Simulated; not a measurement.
# Cd4Au4Gd4, r2SCAN: a self-consistent calculation at fixed positions

Program: an electronic-structure code (development build), plane waves with its own PAW datasets. The cell is a known structure type with other elements put in, at an estimated volume. It was generated, and needn't be a real material.

## Input

Lengths are in Å, energies in eV and positions fractional. Keys for the starting density, mixing and convergence are left out.

```yaml
crystal:
  lattice:
    - [7.461141, 0.0, 0.0]
    - [0.0, 4.451689, 0.0]
    - [0.0, 0.0, 8.680294]
  atoms:
    - { symbol: Cd, position: [0.1453, 0.25, 0.062] }
    - { symbol: Cd, position: [0.3547, 0.75, 0.562] }
    - { symbol: Cd, position: [0.6453, 0.25, 0.438] }
    - { symbol: Cd, position: [0.8547, 0.75, 0.938] }
    - { symbol: Au, position: [0.26111, 0.25, 0.37497] }
    - { symbol: Au, position: [0.23889, 0.75, 0.87497] }
    - { symbol: Au, position: [0.76111, 0.25, 0.12503] }
    - { symbol: Au, position: [0.73889, 0.75, 0.62503] }
    - { symbol: Gd, position: [0.03654, 0.25, 0.68344] }
    - { symbol: Gd, position: [0.46346, 0.75, 0.18344] }
    - { symbol: Gd, position: [0.53654, 0.25, 0.81656] }
    - { symbol: Gd, position: [0.96346, 0.75, 0.31656] }
kpoints:
  mp_grid: { grid: [3, 4, 2], shift: [0.0, 0.5, 0.0] }
magnetization:
  spin_polarized: false
scf:
  occupations: { method: fermi_dirac }
  lower_state_search: standard
hamiltonian:
  pseudopotentials: { kind: paw }
  xc: r2scan
basis:
  ecutwfc: 500
```

## Result

- Free energy: -123088.6219 eV per cell, -10257.3852 eV per atom (its zero depends on the PAW datasets)
- Energy extrapolated to zero smearing: -123088.3679 eV per cell
- Valence electrons: 228
- k-points at the start of the run: 8
- Spin: not polarised

Electrons near each atom are the smooth valence density's integral over a sphere (radii in Å: Cd 1.40, Au 1.40, Gd 1.40). The spheres may overlap, only waves up to 11 Å⁻¹ are summed, and the values aren't ionic charges.

| Atom | Electrons |
|---|---|
| Cd 1 | 18.83 |
| Cd 2 | 18.83 |
| Cd 3 | 18.83 |
| Cd 4 | 18.83 |
| Au 5 | 17.94 |
| Au 6 | 17.94 |
| Au 7 | 17.94 |
| Au 8 | 17.94 |
| Gd 9 | 15.79 |
| Gd 10 | 15.79 |
| Gd 11 | 15.79 |
| Gd 12 | 15.79 |

Long-wave Fourier components of the smooth valence density, as its integral over the cell times exp(-iG·r), in electrons:

| h k l | d, Å | Re | Im |
|---|---|---|---|
| 1 0 1 | 5.658 | 19.5 | 0.00 |
| 1 0 -1 | 5.658 | 19.5 | 0.00 |
| 0 0 2 | 4.340 | 10.3 | 0.00 |
| 0 1 1 | 3.961 | -17.7 | 0.00 |
| 0 1 -1 | 3.961 | 17.7 | 0.00 |
| 1 0 2 | 3.752 | 12.9 | 0.00 |
| 1 0 -2 | 3.752 | -12.9 | 0.00 |
| 2 0 0 | 3.731 | -26.1 | 0.00 |
| 1 1 1 | 3.499 | -1.62 | 0.00 |
| 1 1 -1 | 3.499 | -1.62 | 0.00 |
| 1 -1 1 | 3.499 | 1.62 | 0.00 |
| 1 -1 -1 | 3.499 | 1.62 | 0.00 |
| 2 0 1 | 3.427 | 2.48 | 0.00 |
| 2 0 -1 | 3.427 | -2.48 | 0.00 |

This state isn't known to be the ground state.
